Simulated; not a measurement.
# Si4Ta4Rh4, PBE: a self-consistent calculation at fixed positions

Program: an electronic-structure code (development build), plane waves with its own PAW datasets. The cell is strained, with displaced atoms. It was generated, and needn't be a real material.

## Input

Lengths are in Å, energies in eV and positions fractional. Keys for the starting density, mixing and convergence are left out.

```yaml
crystal:
  lattice:
    - [6.47752, -0.060883, 0.094262]
    - [-0.035836, 3.856014, 0.004506]
    - [0.108062, 0.008776, 7.485296]
  atoms:
    - { symbol: Si, position: [0.791608, 0.253583, 0.627455] }
    - { symbol: Si, position: [0.749, 0.749771, 0.147103] }
    - { symbol: Si, position: [0.261689, 0.256125, 0.86261] }
    - { symbol: Si, position: [0.230528, 0.740126, 0.364919] }
    - { symbol: Ta, position: [0.020047, 0.26127, 0.185773] }
    - { symbol: Ta, position: [0.474273, 0.732293, 0.669299] }
    - { symbol: Ta, position: [0.524047, 0.23609, 0.327643] }
    - { symbol: Ta, position: [0.975332, 0.704643, 0.840492] }
    - { symbol: Rh, position: [0.141201, 0.236205, 0.558112] }
    - { symbol: Rh, position: [0.356286, 0.749076, 0.082682] }
    - { symbol: Rh, position: [0.640683, 0.223218, 0.922986] }
    - { symbol: Rh, position: [0.84495, 0.780869, 0.413189] }
kpoints:
  mp_grid: { grid: [3, 5, 3], shift: [0.0, 0.5, 0.5] }
magnetization:
  spin_polarized: false
scf:
  occupations: { method: fermi_dirac }
  lower_state_search: "off"
hamiltonian:
  pseudopotentials: { kind: paw }
  xc: pbe
basis:
  ecutwfc: 420
```

## Result

- Free energy: -67891.8003 eV per cell, -5657.6500 eV per atom (its zero depends on the PAW datasets)
- Energy extrapolated to zero smearing: -67891.7240 eV per cell
- Valence electrons: 136
- k-points at the start of the run: 23
- Spin: not polarised

Electrons near each atom are the smooth valence density's integral over a sphere (radii in Å: Si 1.40, Ta 1.40, Rh 1.40). The spheres may overlap, only waves up to 11 Å⁻¹ are summed, and the values aren't ionic charges.

| Atom | Electrons |
|---|---|
| Si 1 | 3.93 |
| Si 2 | 4.23 |
| Si 3 | 3.80 |
| Si 4 | 4.09 |
| Ta 5 | 11.15 |
| Ta 6 | 10.99 |
| Ta 7 | 11.07 |
| Ta 8 | 11.06 |
| Rh 9 | 16.60 |
| Rh 10 | 16.51 |
| Rh 11 | 16.42 |
| Rh 12 | 16.77 |

Long-wave Fourier components of the smooth valence density, as the integral over the cell of the density times exp(-iG·r), in electrons:

| h k l | d, Å | Re | Im |
|---|---|---|---|
| 0 0 1 | 7.483 | -1.14 | -4.26 |
| 1 0 0 | 6.475 | 0.05 | 0.74 |
| 1 0 1 | 4.968 | -13.2 | -0.79 |
| 1 0 -1 | 4.827 | -13.1 | 1.87 |
| 0 1 0 | 3.856 | 2.20 | -0.34 |
| 0 0 2 | 3.741 | 9.58 | 3.66 |
| 0 1 1 | 3.431 | -2.35 | -0.65 |
| 0 1 -1 | 3.424 | -2.57 | 4.35 |
| 1 -1 0 | 3.340 | -1.53 | 3.98 |
| 1 1 0 | 3.286 | -1.91 | 1.51 |
| 1 0 2 | 3.281 | -27.3 | 0.48 |
| 2 0 0 | 3.237 | 10.6 | 0.42 |
| 1 0 -2 | 3.200 | 27.8 | -3.74 |
| 1 -1 1 | 3.065 | -27.8 | -4.43 |

This state isn't known to be the ground state.
